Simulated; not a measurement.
# Pb2I2Gd2, a composed functional: a self-consistent calculation at fixed positions

Program: an electronic-structure code (development build), plane waves with its own PAW datasets. The cell is a known structure type with other elements put in, at an estimated volume. It was generated, and needn't be a real material.

## Input

Lengths are in Å, energies in eV and positions fractional. Keys for the starting density, mixing and convergence are left out.

```yaml
crystal:
  lattice:
    - [4.529434, 0.0, 0.0]
    - [0.0, 4.529434, 0.0]
    - [0.0, 0.0, 9.40648]
  atoms:
    - { symbol: Pb, position: [0.25, 0.25, 0.16392] }
    - { symbol: Pb, position: [0.75, 0.75, 0.83608] }
    - { symbol: I, position: [0.25, 0.25, 0.66297] }
    - { symbol: I, position: [0.75, 0.75, 0.33703] }
    - { symbol: Gd, position: [0.75, 0.25, 0.0] }
    - { symbol: Gd, position: [0.25, 0.75, 0.0] }
kpoints:
  mp_grid: { grid: [4, 4, 2], shift: [0.0, 0.0, 0.5] }
magnetization:
  spin_polarized: false
scf:
  occupations: { method: gaussian, width: 0.0934 }
  lower_state_search: "off"
hamiltonian:
  pseudopotentials: { kind: paw }
  xc: { exchange: slater, correlation: lyp }
basis:
  ecutwfc: 420
```

## Result

- Free energy: -55635.9773 eV per cell, -9272.6629 eV per atom (its zero depends on the PAW datasets)
- Energy extrapolated to zero smearing: -55635.8147 eV per cell
- Valence electrons: 98
- k-points at the start of the run: 6
- Spin: not polarised

Electrons near each atom are the smooth valence density's integral over a sphere (radii in Å: Pb 1.40, I 1.40, Gd 1.40). The spheres may overlap, only waves up to 11 Å⁻¹ are summed, and the values aren't ionic charges.

| Atom | Electrons |
|---|---|
| Pb 1 | 12.35 |
| Pb 2 | 12.35 |
| I 3 | 14.95 |
| I 4 | 14.95 |
| Gd 5 | 16.32 |
| Gd 6 | 16.32 |

Long-wave Fourier components of the smooth valence density, as its integral over the cell times exp(-iG·r), in electrons:

| h k l | d, Å | Re | Im |
|---|---|---|---|
| 0 0 1 | 9.406 | 30.3 | 0.00 |
| 0 0 2 | 4.703 | 6.03 | 0.00 |
| 0 1 1 | 4.081 | 4.82 | 0.00 |
| 0 1 -1 | 4.081 | -4.82 | 0.00 |
| 1 0 1 | 4.081 | 4.82 | 0.00 |
| 1 0 -1 | 4.081 | -4.82 | 0.00 |
| 0 1 2 | 3.263 | -33.6 | 0.00 |
| 0 1 -2 | 3.263 | 33.6 | 0.00 |
| 1 0 2 | 3.263 | -33.6 | 0.00 |
| 1 0 -2 | 3.263 | 33.6 | 0.00 |
| 1 1 0 | 3.203 | -15.0 | 0.00 |
| 1 -1 0 | 3.203 | 15.0 | 0.00 |
| 0 0 3 | 3.135 | 27.4 | 0.00 |
| 1 1 1 | 3.032 | 23.9 | 0.00 |

This state isn't known to be the ground state.
